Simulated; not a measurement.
# NiIr3Ho2, r2SCAN: a self-consistent calculation at fixed positions

Program: an electronic-structure code (development build), plane waves with its own PAW datasets. The cell is a crystal's, with a point defect. It was generated, and needn't be a real material.

## Input

Lengths are in Å, energies in eV and positions fractional. Keys for the starting density, mixing and convergence are left out.

```yaml
crystal:
  lattice:
    - [0.070933, 3.714581, 3.590355]
    - [3.765416, -0.024442, 3.68573]
    - [3.74519, 3.78973, -0.004216]
  atoms:
    - { symbol: Ni, position: [0.614936, 0.616947, 0.630254] }
    - { symbol: Ir, position: [0.122131, 0.634406, 0.621848] }
    - { symbol: Ir, position: [0.626865, 0.625827, 0.127052] }
    - { symbol: Ir, position: [0.619855, 0.120885, 0.628359] }
    - { symbol: Ho, position: [0.991224, 0.008387, 0.994962] }
    - { symbol: Ho, position: [0.246092, 0.255784, 0.251388] }
kpoints:
  mp_grid: { grid: [4, 4, 4], shift: [0.0, 0.5, 0.5] }
magnetization:
  spin_polarized: true
scf:
  occupations: { method: fermi_dirac }
hamiltonian:
  pseudopotentials: { kind: paw }
  xc: r2scan
basis:
  ecutwfc: 500
```

## Result

- Free energy: -64360.0368 eV per cell, -10726.6728 eV per atom (its zero depends on the PAW datasets)
- Energy extrapolated to zero smearing: -64359.9464 eV per cell
- Valence electrons: 111
- k-points at the start of the run: 32
- Spin: collinear
- Total spin moment of the cell: about 7.9 μB

Electrons near each atom are the smooth valence density's integral over a sphere (radii in Å: Ni 1.38, Ir 1.40, Ho 1.40). The spheres may overlap, only waves up to 11 Å⁻¹ are summed, and the values aren't ionic charges. The spin moments are the program's own, from other spheres that don't overlap.

| Atom | Electrons | Spin moment, μB |
|---|---|---|
| Ni 1 | 17.86 | -0.04 |
| Ir 2 | 16.25 | -0.04 |
| Ir 3 | 16.23 | -0.04 |
| Ir 4 | 16.21 | -0.03 |
| Ho 5 | 18.93 | 3.96 |
| Ho 6 | 18.93 | 3.96 |

Long-wave Fourier components of the smooth valence density, as its integral over the cell times exp(-iG·r), in electrons:

| h k l | d, Å | Re | Im |
|---|---|---|---|
| 0 1 0 | 4.335 | -4.13 | 3.18 |
| 0 0 1 | 4.301 | -3.69 | 4.58 |
| 1 1 1 | 4.296 | -0.88 | 1.39 |
| 1 0 0 | 4.187 | -4.11 | 3.96 |
| 1 0 1 | 3.763 | 0.38 | -1.90 |
| 0 1 1 | 3.719 | -0.04 | -2.61 |
| 1 1 0 | 3.638 | 1.28 | -2.79 |
| 1 1 2 | 2.664 | 20.3 | 0.34 |
| 0 1 -1 | 2.652 | 28.3 | -1.47 |
| 1 2 1 | 2.634 | 20.1 | -4.14 |
| 1 -1 0 | 2.627 | 28.2 | 1.42 |
| 2 1 1 | 2.581 | 19.7 | -0.44 |
| 1 0 -1 | 2.569 | 27.7 | 2.34 |
| 1 0 2 | 2.280 | 24.4 | 24.7 |

This state isn't known to be the ground state. An open f shell has many self-consistent states, and a run often ends in a higher one.
